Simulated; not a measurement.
# S2KPd2, PBE: a self-consistent calculation at fixed positions

Program: an electronic-structure code (development build), plane waves with its own PAW datasets. The cell is a known structure type with other elements put in, at an estimated volume. It was generated, and needn't be a real material.

## Input

Lengths are in Å, energies in eV and positions fractional. Keys for the starting density, mixing and convergence are left out.

```yaml
crystal:
  lattice:
    - [0.0, 3.839369, 0.0]
    - [3.839369, 0.0, 0.0]
    - [1.919685, 1.919685, -6.496342]
  atoms:
    - { symbol: S, position: [0.36, 0.36, 0.28] }
    - { symbol: S, position: [0.64, 0.64, 0.72] }
    - { symbol: K, position: [0.0, 0.0, 0.0] }
    - { symbol: Pd, position: [0.75, 0.25, 0.5], spin: 1, spin_axis: [-0.92762, -0.37119, -0.04167] }
    - { symbol: Pd, position: [0.25, 0.75, 0.5], spin: 1, spin_axis: [0.88847, 0.01492, 0.45868] }
kpoints:
  mp_grid: { grid: [5, 5, 3], shift: [0.5, 0.5, 0.0] }
magnetization:
  noncollinear: true
  spin_orbit: false
scf:
  occupations: { method: fermi_dirac }
hamiltonian:
  pseudopotentials: { kind: paw }
  xc: pbe
basis:
  ecutwfc: 420
```

## Result

- Free energy: -17289.3628 eV per cell, -3457.8726 eV per atom (its zero depends on the PAW datasets)
- Energy extrapolated to zero smearing: -17289.2672 eV per cell
- Valence electrons: 57
- k-points at the start of the run: 24
- Spin: spinor wavefunctions, with every site's spin moment under 0.01 μB

Electrons near each atom are the smooth valence density's integral over a sphere (radii in Å: S 1.32, K 1.40, Pd 1.40). The spheres may overlap, only waves up to 11 Å⁻¹ are summed, and the values aren't ionic charges.

| Atom | Electrons |
|---|---|
| S 1 | 5.50 |
| S 2 | 5.50 |
| K 3 | 7.86 |
| Pd 4 | 17.59 |
| Pd 5 | 17.59 |

Long-wave Fourier components of the smooth valence density, as its integral over the cell times exp(-iG·r), in electrons:

| h k l | d, Å | Re | Im |
|---|---|---|---|
| 0 0 1 | 6.496 | -26.7 | 0.00 |
| 0 1 0 | 3.682 | 1.46 | 0.00 |
| 0 1 1 | 3.682 | 1.46 | 0.00 |
| 1 0 0 | 3.682 | 1.46 | 0.00 |
| 1 0 1 | 3.682 | 1.46 | 0.00 |
| 0 0 2 | 3.248 | 24.5 | 0.00 |
| 0 1 -1 | 2.873 | 8.96 | 0.00 |
| 1 0 -1 | 2.873 | 8.96 | 0.00 |
| 0 1 2 | 2.873 | 8.96 | 0.00 |
| 1 0 2 | 2.873 | 8.96 | 0.00 |
| 1 1 1 | 2.715 | -12.5 | 0.00 |
| 1 -1 0 | 2.715 | -12.5 | 0.00 |
| 1 1 0 | 2.505 | 23.3 | 0.00 |
| 1 1 2 | 2.505 | 23.3 | 0.00 |

This state isn't known to be the ground state.
